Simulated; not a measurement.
# Eu2Co4, r2SCAN: a self-consistent calculation at fixed positions

Program: an electronic-structure code (development build), plane waves with its own PAW datasets. The cell is disordered. It was generated, and needn't be a real material.

## Input

Lengths are in Å, energies in eV and positions fractional. Keys for the starting density, mixing and convergence are left out.

```yaml
crystal:
  lattice:
    - [4.979789, 1.345226, -0.343668]
    - [-1.478652, 6.429511, 0.167882]
    - [0.068445, 0.937245, 4.391938]
  atoms:
    - { symbol: Eu, position: [0.263418, 0.014419, 0.342382] }
    - { symbol: Eu, position: [0.748827, 0.367143, 0.255916] }
    - { symbol: Co, position: [0.666225, 0.700572, 0.674085] }
    - { symbol: Co, position: [0.23864, 0.599648, 0.182168] }
    - { symbol: Co, position: [0.808202, 0.032476, 0.844282] }
    - { symbol: Co, position: [0.175843, 0.333742, 0.733315] }
kpoints:
  mp_grid: { grid: [4, 3, 4], shift: [0.5, 0.0, 0.5] }
magnetization:
  spin_polarized: false
scf:
  occupations: { method: fermi_dirac }
hamiltonian:
  pseudopotentials: { kind: paw }
  xc: r2scan
basis:
  ecutwfc: 500
```

## Result

- Free energy: -38062.9407 eV per cell, -6343.8234 eV per atom (its zero depends on the PAW datasets)
- Energy extrapolated to zero smearing: -38062.6080 eV per cell
- Valence electrons: 102
- k-points at the start of the run: 24
- Spin: not polarised

Electrons near each atom are the smooth valence density's integral over a sphere (radii in Å: Eu 1.40, Co 1.39). The spheres may overlap, only waves up to 11 Å⁻¹ are summed, and the values aren't ionic charges.

| Atom | Electrons |
|---|---|
| Eu 1 | 14.64 |
| Eu 2 | 14.67 |
| Co 3 | 16.06 |
| Co 4 | 16.12 |
| Co 5 | 16.15 |
| Co 6 | 16.15 |

Long-wave Fourier components of the smooth valence density, as its integral over the cell times exp(-iG·r), in electrons:

| h k l | d, Å | Re | Im |
|---|---|---|---|
| 0 1 0 | 6.426 | -5.41 | -4.68 |
| 1 0 0 | 5.166 | 4.53 | -1.37 |
| 0 0 1 | 4.376 | -1.35 | 3.54 |
| 1 1 0 | 4.099 | -1.74 | -5.42 |
| 0 1 1 | 4.067 | 0.08 | 7.11 |
| 1 -1 0 | 3.958 | 6.23 | 20.2 |
| 1 0 -1 | 3.346 | 25.0 | -1.11 |
| 1 0 1 | 3.332 | -13.0 | 6.66 |
| 0 1 -1 | 3.290 | -1.14 | -10.7 |
| 1 1 1 | 3.226 | 6.56 | -6.42 |
| 0 2 0 | 3.213 | 7.87 | -5.59 |
| 1 -1 -1 | 3.167 | 21.4 | -20.3 |
| 0 2 1 | 2.922 | 5.29 | -20.9 |
| 1 1 -1 | 2.802 | 17.0 | 44.0 |

This state isn't known to be the ground state.
